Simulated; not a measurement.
# Nd2Au4Ru2, r2SCAN: a self-consistent calculation at fixed positions

Program: an electronic-structure code (development build), plane waves with its own PAW datasets. The cell is a known structure type with other elements put in, then strained and with its atoms displaced. It was generated, and needn't be a real material.

## Input

Lengths are in Å, energies in eV and positions fractional. Keys for the starting density, mixing and convergence are left out.

```yaml
crystal:
  lattice:
    - [4.0359, 0.000234, 0.000181]
    - [0.000234, 4.03573, -0.000141]
    - [0.000424, -0.000332, 9.472994]
  atoms:
    - { symbol: Nd, position: [0.244013, 0.246614, 0.260791] }
    - { symbol: Nd, position: [0.756689, 0.745135, 0.753049] }
    - { symbol: Au, position: [0.261495, 0.251229, 0.659214] }
    - { symbol: Au, position: [0.761168, 0.745199, 0.340895] }
    - { symbol: Au, position: [0.748968, 0.262595, 0.495457] }
    - { symbol: Au, position: [0.249817, 0.75106, 0.49497] }
    - { symbol: Ru, position: [0.752921, 0.250532, 0.999144] }
    - { symbol: Ru, position: [0.249812, 0.757207, 0.996896] }
kpoints:
  mp_grid: { grid: [5, 5, 2], shift: [0.0, 0.0, 0.0] }
magnetization:
  spin_polarized: false
scf:
  occupations: { method: cold, width: 0.1676 }
hamiltonian:
  pseudopotentials: { kind: paw }
  xc: r2scan
basis:
  ecutwfc: 500
```

## Result

- Free energy: -79116.7573 eV per cell, -9889.5947 eV per atom (its zero depends on the PAW datasets)
- Energy extrapolated to zero smearing: -79116.7307 eV per cell
- Valence electrons: 136
- k-points at the start of the run: 26
- Spin: not polarised

Electrons near each atom are the smooth valence density's integral over a sphere (radii in Å: Nd 1.40, Au 1.40, Ru 1.40). The spheres may overlap, only waves up to 11 Å⁻¹ are summed, and the values aren't ionic charges.

| Atom | Electrons |
|---|---|
| Nd 1 | 11.65 |
| Nd 2 | 11.62 |
| Au 3 | 18.31 |
| Au 4 | 18.44 |
| Au 5 | 18.45 |
| Au 6 | 18.45 |
| Ru 7 | 14.84 |
| Ru 8 | 14.84 |

Long-wave Fourier components of the smooth valence density, as its integral over the cell times exp(-iG·r), in electrons:

| h k l | d, Å | Re | Im |
|---|---|---|---|
| 0 0 1 | 9.473 | -25.7 | -0.67 |
| 0 0 2 | 4.737 | 24.0 | 4.28 |
| 1 0 0 | 4.036 | 0.84 | -0.01 |
| 0 1 0 | 4.036 | -1.16 | 0.02 |
| 1 0 1 | 3.713 | 7.08 | -0.89 |
| 0 1 -1 | 3.713 | -4.86 | 0.81 |
| 1 0 -1 | 3.713 | -6.49 | 2.34 |
| 0 1 1 | 3.713 | 8.34 | 0.55 |
| 0 0 3 | 3.158 | 20.9 | -1.60 |
| 1 0 2 | 3.072 | -21.0 | 1.57 |
| 0 1 -2 | 3.072 | 21.2 | 0.24 |
| 1 0 -2 | 3.072 | 20.3 | -1.63 |
| 0 1 2 | 3.072 | -21.6 | -0.28 |
| 1 1 0 | 2.854 | 6.16 | -0.43 |

This state isn't known to be the ground state.
